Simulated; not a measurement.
# N2CCl2Sr2, r2SCAN: a self-consistent calculation at fixed positions

Program: an electronic-structure code (development build), plane waves with its own PAW datasets. The cell is strained, with displaced atoms. It was generated, and needn't be a real material. It carries a charge of +1 e.

## Input

Lengths are in Å, energies in eV and positions fractional. Keys for the starting density, mixing and convergence are left out.

```yaml
crystal:
  lattice:
    - [0.018963, 4.310443, 0.013316]
    - [4.818936, -2.133758, -0.032446]
    - [1.030823, -0.018087, -7.179594]
  atoms:
    - { symbol: "N", position: [0.119108, 0.232071, 0.554837], spin: 0.1429 }
    - { symbol: "N", position: [0.886328, 0.768387, 0.443948], spin: 0.1429 }
    - { symbol: C, position: [0.999335, 0.995337, 0.502161], spin: 0.1429 }
    - { symbol: Cl, position: [0.371162, 0.735727, 0.852026], spin: 0.1429 }
    - { symbol: Cl, position: [0.631535, 0.257824, 0.148894], spin: 0.1429 }
    - { symbol: Sr, position: [0.318313, 0.632436, 0.273394], spin: 0.1429 }
    - { symbol: Sr, position: [0.684831, 0.368178, 0.730808], spin: 0.1429 }
kpoints:
  mp_grid: { grid: [5, 4, 3], shift: [0.0, 0.0, 0.5] }
magnetization:
  spin_polarized: true
scf:
  occupations: { method: fermi_dirac, width: 0.0471 }
hamiltonian:
  pseudopotentials: { kind: paw }
  xc: r2scan
basis:
  ecutwfc: 500
total_charge: 1.0
```

## Result

- Free energy: -10315.0358 eV per cell, -1473.5765 eV per atom (its zero depends on the PAW datasets)
- Energy extrapolated to zero smearing: -10315.0356 eV per cell
- Valence electrons: 47
- k-points at the start of the run: 31
- Spin: collinear
- Total spin moment of the cell: about 1.0 μB

Electrons near each atom are the smooth valence density's integral over a sphere (radii in Å: N 1.02, C 1.06, Cl 1.28, Sr 1.40). The spheres may overlap, only waves up to 11 Å⁻¹ are summed, and the values aren't ionic charges. The spin moments are the program's own, from other spheres that don't overlap.

| Atom | Electrons | Spin moment, μB |
|---|---|---|
| N 1 | 5.15 | 0.23 |
| N 2 | 5.22 | 0.20 |
| C 3 | 5.08 | -0.06 |
| Cl 4 | 6.22 | 0.02 |
| Cl 5 | 6.22 | 0.02 |
| Sr 6 | 7.95 | 0.01 |
| Sr 7 | 7.95 | 0.01 |

Long-wave Fourier components of the smooth valence density, as the integral over the cell of the density times exp(-iG·r), in electrons:

| h k l | d, Å | Re | Im |
|---|---|---|---|
| 0 0 1 | 7.174 | -6.98 | 0.01 |
| 0 1 0 | 4.776 | -6.12 | 0.09 |
| 0 1 1 | 4.277 | 1.04 | -0.36 |
| 1 0 0 | 3.943 | -2.84 | 0.02 |
| 1 -1 0 | 3.915 | -2.65 | 0.06 |
| 0 1 -1 | 3.730 | -6.38 | -0.01 |
| 0 0 2 | 3.587 | -4.84 | 0.28 |
| 1 0 1 | 3.539 | -13.8 | 0.26 |
| 1 -1 -1 | 3.536 | -13.8 | 0.02 |
| 1 0 -1 | 3.378 | -7.33 | 0.18 |
| 1 -1 1 | 3.345 | -7.28 | 0.22 |
| 0 1 2 | 3.096 | -4.35 | -0.24 |
| 1 -1 -2 | 2.736 | 13.5 | -0.07 |
| 1 0 2 | 2.729 | 13.5 | -0.31 |

This state isn't known to be the ground state.
